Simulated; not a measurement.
# ZrGe6Ni6, r2SCAN: a self-consistent calculation at fixed positions

Program: an electronic-structure code (development build), plane waves with its own PAW datasets. The cell is a known structure type with other elements put in, then strained and with its atoms displaced. It was generated, and needn't be a real material.

## Input

Lengths are in Å, energies in eV and positions fractional. Keys for the starting density, mixing and convergence are left out.

```yaml
crystal:
  lattice:
    - [2.245046, 4.14001, -0.034639]
    - [-2.405047, 4.232386, -0.04845]
    - [0.022131, -0.076874, 7.91899]
  atoms:
    - { symbol: Zr, position: [0.01366, 0.985762, 0.005725] }
    - { symbol: Ge, position: [0.317323, 0.326275, 0.497217] }
    - { symbol: Ge, position: [0.657922, 0.672322, 0.508847] }
    - { symbol: Ge, position: [0.35225, 0.338403, 0.005168] }
    - { symbol: Ge, position: [0.690464, 0.623283, 0.999102] }
    - { symbol: Ge, position: [0.993723, 0.97569, 0.341393] }
    - { symbol: Ge, position: [0.035171, 0.009972, 0.646873] }
    - { symbol: Ni, position: [0.506575, 0.505455, 0.261047] }
    - { symbol: Ni, position: [0.481707, 0.009306, 0.254754] }
    - { symbol: Ni, position: [0.012016, 0.472004, 0.239151] }
    - { symbol: Ni, position: [0.008932, 0.500332, 0.767224] }
    - { symbol: Ni, position: [0.512011, 0.958641, 0.759623] }
    - { symbol: Ni, position: [0.479182, 0.505275, 0.753224] }
kpoints:
  mp_grid: { grid: [5, 4, 3], shift: [0.5, 0.0, 0.0] }
magnetization:
  spin_polarized: false
scf:
  occupations: { method: fermi_dirac, width: 0.0115 }
  lower_state_search: "off"
hamiltonian:
  pseudopotentials: { kind: paw }
  xc: r2scan
basis:
  ecutwfc: 500
```

## Result

- Free energy: -65085.3385 eV per cell, -5006.5645 eV per atom (its zero depends on the PAW datasets)
- Energy extrapolated to zero smearing: -65085.3360 eV per cell
- Valence electrons: 204
- k-points at the start of the run: 31
- Spin: not polarised

Electrons near each atom are the smooth valence density's integral over a sphere (radii in Å: Zr 1.40, Ge 1.40, Ni 1.38). The spheres may overlap, only waves up to 11 Å⁻¹ are summed, and the values aren't ionic charges.

| Atom | Electrons |
|---|---|
| Zr 1 | 10.41 |
| Ge 2 | 13.44 |
| Ge 3 | 13.46 |
| Ge 4 | 13.75 |
| Ge 5 | 13.78 |
| Ge 6 | 13.46 |
| Ge 7 | 13.37 |
| Ni 8 | 18.40 |
| Ni 9 | 18.46 |
| Ni 10 | 18.52 |
| Ni 11 | 18.51 |
| Ni 12 | 18.42 |
| Ni 13 | 18.43 |

Long-wave Fourier components of the smooth valence density, as its integral over the cell times exp(-iG·r), in electrons:

| h k l | d, Å | Re | Im |
|---|---|---|---|
| 0 0 1 | 7.918 | -1.59 | -0.84 |
| 1 1 0 | 4.183 | -21.6 | -5.91 |
| 0 1 0 | 4.131 | -25.2 | 1.43 |
| 1 0 0 | 3.997 | -21.9 | -6.04 |
| 0 0 2 | 3.959 | -46.2 | 4.13 |
| 1 1 -1 | 3.729 | -6.80 | 2.48 |
| 0 1 -1 | 3.684 | -3.36 | 0.06 |
| 1 1 1 | 3.669 | -2.57 | 1.03 |
| 0 1 1 | 3.642 | -16.2 | -2.71 |
| 1 0 -1 | 3.575 | -2.73 | 3.58 |
| 1 0 1 | 3.561 | -1.49 | 1.66 |
| 1 1 -2 | 2.904 | 12.7 | 4.03 |
| 0 1 -2 | 2.879 | 7.30 | -1.18 |
| 1 1 2 | 2.848 | 3.37 | 1.49 |

This state isn't known to be the ground state.
